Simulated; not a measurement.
# Sn2Nb6, PBE: a self-consistent calculation at fixed positions

Program: an electronic-structure code (development build), plane waves with its own PAW datasets. The cell is disordered. It was generated, and needn't be a real material.

## Input

Lengths are in Å, energies in eV and positions fractional. Keys for the starting density, mixing and convergence are left out.

```yaml
crystal:
  lattice:
    - [5.262051, 0.616192, -0.503759]
    - [0.488842, 5.383264, -0.506732]
    - [0.31994, 0.94584, 5.832195]
  atoms:
    - { symbol: Sn, position: [0.686581, 0.514559, 0.681969] }
    - { symbol: Sn, position: [0.54799, 0.083488, 0.909002] }
    - { symbol: Nb, position: [0.500799, 0.907647, 0.371066] }
    - { symbol: Nb, position: [0.582859, 0.400918, 0.237526] }
    - { symbol: Nb, position: [0.974716, 0.08476, 0.534778] }
    - { symbol: Nb, position: [0.054482, 0.291739, 0.003667] }
    - { symbol: Nb, position: [0.253498, 0.733043, 0.888773] }
    - { symbol: Nb, position: [0.087433, 0.57018, 0.420395] }
kpoints:
  mp_grid: { grid: [4, 4, 3], shift: [0.5, 0.0, 0.5] }
magnetization:
  spin_polarized: false
scf:
  occupations: { method: fermi_dirac }
  lower_state_search: "off"
hamiltonian:
  pseudopotentials: { kind: paw }
  xc: pbe
basis:
  ecutwfc: 420
```

## Result

- Free energy: -39357.8169 eV per cell, -4919.7271 eV per atom (its zero depends on the PAW datasets)
- Energy extrapolated to zero smearing: -39357.6737 eV per cell
- Valence electrons: 106
- k-points at the start of the run: 24
- Spin: not polarised

Electrons near each atom are the smooth valence density's integral over a sphere (radii in Å: Sn 1.40, Nb 1.40). The spheres may overlap, only waves up to 11 Å⁻¹ are summed, and the values aren't ionic charges.

| Atom | Electrons |
|---|---|
| Sn 1 | 12.72 |
| Sn 2 | 12.50 |
| Nb 3 | 11.30 |
| Nb 4 | 11.50 |
| Nb 5 | 11.38 |
| Nb 6 | 11.35 |
| Nb 7 | 11.33 |
| Nb 8 | 11.27 |

Long-wave Fourier components of the smooth valence density, as its integral over the cell times exp(-iG·r), in electrons:

| h k l | d, Å | Re | Im |
|---|---|---|---|
| 0 0 1 | 5.898 | -2.47 | 2.47 |
| 0 1 0 | 5.289 | -5.51 | -5.59 |
| 1 0 0 | 5.197 | -6.11 | 1.59 |
| 1 1 0 | 4.183 | 4.92 | -8.77 |
| 0 1 1 | 4.099 | -0.53 | -6.82 |
| 1 0 -1 | 3.974 | -5.42 | -11.3 |
| 1 0 1 | 3.829 | -10.2 | -4.72 |
| 0 1 -1 | 3.794 | 5.06 | -11.0 |
| 1 1 1 | 3.463 | 2.13 | 8.28 |
| 1 -1 0 | 3.363 | -16.3 | 1.72 |
| 1 1 -1 | 3.363 | -8.20 | -1.38 |
| 1 -1 -1 | 3.019 | -11.1 | 0.52 |
| 0 0 2 | 2.949 | 8.45 | 15.8 |
| 1 -1 1 | 2.833 | -4.49 | 1.41 |

This state isn't known to be the ground state.
